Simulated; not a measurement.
# Ca2Ag2P2F2, r2SCAN: a self-consistent calculation at fixed positions

Program: an electronic-structure code (development build), plane waves with its own PAW datasets. The cell is a known structure type with other elements put in, at an estimated volume. It was generated, and needn't be a real material.

## Input

Lengths are in Å, energies in eV and positions fractional. Keys for the starting density, mixing and convergence are left out.

```yaml
crystal:
  lattice:
    - [4.054545, 0.0, 0.0]
    - [0.0, 4.054545, 0.0]
    - [0.0, 0.0, 9.006892]
  atoms:
    - { symbol: Ca, position: [0.5, 0.0, 0.16119] }
    - { symbol: Ca, position: [0.0, 0.5, 0.83881] }
    - { symbol: Ag, position: [0.0, 0.0, 0.5] }
    - { symbol: Ag, position: [0.5, 0.5, 0.5] }
    - { symbol: P, position: [0.0, 0.5, 0.3411] }
    - { symbol: P, position: [0.5, 0.0, 0.6589] }
    - { symbol: F, position: [0.0, 0.0, 0.0] }
    - { symbol: F, position: [0.5, 0.5, 0.0] }
kpoints:
  mp_grid: { grid: [5, 5, 2], shift: [0.5, 0.5, 0.5] }
magnetization:
  spin_polarized: false
scf:
  occupations: { method: fermi_dirac, width: 0.0642 }
  lower_state_search: "off"
hamiltonian:
  pseudopotentials: { kind: paw }
  xc: r2scan
basis:
  ecutwfc: 500
```

## Result

- Free energy: -21996.8051 eV per cell, -2749.6006 eV per atom (its zero depends on the PAW datasets)
- Energy extrapolated to zero smearing: -21996.7743 eV per cell
- Valence electrons: 82
- k-points at the start of the run: 6
- Spin: not polarised

Electrons near each atom are the smooth valence density's integral over a sphere (radii in Å: Ca 1.40, Ag 1.40, P 1.39, F 0.96). The spheres may overlap, only waves up to 11 Å⁻¹ are summed, and the values aren't ionic charges.

| Atom | Electrons |
|---|---|
| Ca 1 | 8.28 |
| Ca 2 | 8.28 |
| Ag 3 | 18.36 |
| Ag 4 | 18.36 |
| P 5 | 4.61 |
| P 6 | 4.61 |
| F 7 | 6.72 |
| F 8 | 6.72 |

Long-wave Fourier components of the smooth valence density, as its integral over the cell times exp(-iG·r), in electrons:

| h k l | d, Å | Re | Im |
|---|---|---|---|
| 0 0 1 | 9.007 | -17.6 | 0.00 |
| 0 0 2 | 4.503 | 34.9 | 0.00 |
| 0 1 1 | 3.697 | 0.00 | -6.55 |
| 0 1 -1 | 3.697 | 0.00 | 6.55 |
| 1 0 1 | 3.697 | 0.00 | 6.55 |
| 1 0 -1 | 3.697 | 0.00 | -6.55 |
| 0 1 2 | 3.013 | 0.00 | -13.3 |
| 0 1 -2 | 3.013 | 0.00 | 13.3 |
| 1 0 2 | 3.013 | 0.00 | 13.3 |
| 1 0 -2 | 3.013 | 0.00 | -13.3 |
| 0 0 3 | 3.002 | -21.7 | 0.00 |
| 1 1 0 | 2.867 | 21.3 | 0.00 |
| 1 -1 0 | 2.867 | 21.3 | 0.00 |
| 1 1 1 | 2.732 | -16.9 | 0.00 |

This state isn't known to be the ground state.
